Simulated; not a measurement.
# Na8F7, LDA: a self-consistent calculation at fixed positions

Program: an electronic-structure code (development build), plane waves with its own PAW datasets. The cell is a crystal's, with a point defect. It was generated, and needn't be a real material.

## Input

Lengths are in Å, energies in eV and positions fractional. Keys for the starting density, mixing and convergence are left out.

```yaml
crystal:
  lattice:
    - [0.0, 4.58669711, 4.58669711]
    - [4.58669711, 0.0, 4.58669711]
    - [4.58669711, 4.58669711, 0.0]
  atoms:
    - { symbol: Na, position: [0.0, 0.0, 0.0] }
    - { symbol: Na, position: [0.0, 0.0, 0.5], spin: 0.1667 }
    - { symbol: Na, position: [0.0, 0.5, 0.0], spin: 0.1667 }
    - { symbol: Na, position: [0.0, 0.5, 0.5], spin: 0.1667 }
    - { symbol: Na, position: [0.5, 0.0, 0.0], spin: 0.1667 }
    - { symbol: Na, position: [0.5, 0.0, 0.5], spin: 0.1667 }
    - { symbol: Na, position: [0.5, 0.5, 0.0], spin: 0.1667 }
    - { symbol: Na, position: [0.5, 0.5, 0.5] }
    - { symbol: F, position: [0.25, 0.25, 0.25] }
    - { symbol: F, position: [0.25, 0.25, 0.75] }
    - { symbol: F, position: [0.25, 0.75, 0.25] }
    - { symbol: F, position: [0.25, 0.75, 0.75] }
    - { symbol: F, position: [0.75, 0.25, 0.25] }
    - { symbol: F, position: [0.75, 0.25, 0.75] }
    - { symbol: F, position: [0.75, 0.75, 0.25] }
kpoints:
  mp_grid: { grid: [4, 4, 4], shift: [0.0, 0.0, 0.0] }
magnetization:
  spin_polarized: true
scf:
  occupations: { method: fermi_dirac }
hamiltonian:
  pseudopotentials: { kind: paw }
  xc: lda
basis:
  ecutwfc: 420
```

## Result

- Free energy: -17307.1618 eV per cell, -1153.8108 eV per atom (its zero depends on the PAW datasets)
- Energy extrapolated to zero smearing: -17307.1362 eV per cell
- Valence electrons: 121
- k-points at the start of the run: 8
- Spin: collinear
- Total spin moment of the cell: about 0.6 μB

Electrons near each atom are the smooth valence density's integral over a sphere (radii in Å: Na 1.40, F 0.96). The spheres may overlap, only waves up to 11 Å⁻¹ are summed, and the values aren't ionic charges. The spin moments are the program's own, from other spheres that don't overlap.

| Atom | Electrons | Spin moment, μB |
|---|---|---|
| Na 1 | 8.52 | 0.00 |
| Na 2 | 8.49 | 0.01 |
| Na 3 | 8.49 | 0.01 |
| Na 4 | 8.49 | 0.01 |
| Na 5 | 8.49 | 0.01 |
| Na 6 | 8.49 | 0.01 |
| Na 7 | 8.49 | 0.01 |
| Na 8 | 8.52 | 0.00 |
| F 9 | 6.70 | 0.00 |
| F 10 | 6.69 | 0.01 |
| F 11 | 6.69 | 0.01 |
| F 12 | 6.69 | 0.01 |
| F 13 | 6.69 | 0.01 |
| F 14 | 6.69 | 0.01 |
| F 15 | 6.69 | 0.01 |

Long-wave Fourier components of the smooth valence density, as its integral over the cell times exp(-iG·r), in electrons:

| h k l | d, Å | Re | Im |
|---|---|---|---|
| 0 0 1 | 5.296 | 0.00 | -6.56 |
| 0 1 0 | 5.296 | 0.00 | -6.56 |
| 1 0 0 | 5.296 | 0.00 | -6.56 |
| 1 1 1 | 5.296 | 0.00 | 6.56 |
| 0 1 1 | 4.587 | 6.40 | 0.00 |
| 1 0 1 | 4.587 | 6.40 | 0.00 |
| 1 1 0 | 4.587 | 6.40 | 0.00 |
| 0 1 -1 | 3.243 | -5.70 | 0.00 |
| 1 0 -1 | 3.243 | -5.70 | 0.00 |
| 1 1 2 | 3.243 | -5.70 | 0.00 |
| 1 2 1 | 3.243 | -5.70 | 0.00 |
| 1 -1 0 | 3.243 | -5.70 | 0.00 |
| 2 1 1 | 3.243 | -5.70 | 0.00 |
| 0 1 2 | 2.766 | 0.00 | 5.25 |

This state isn't known to be the ground state.
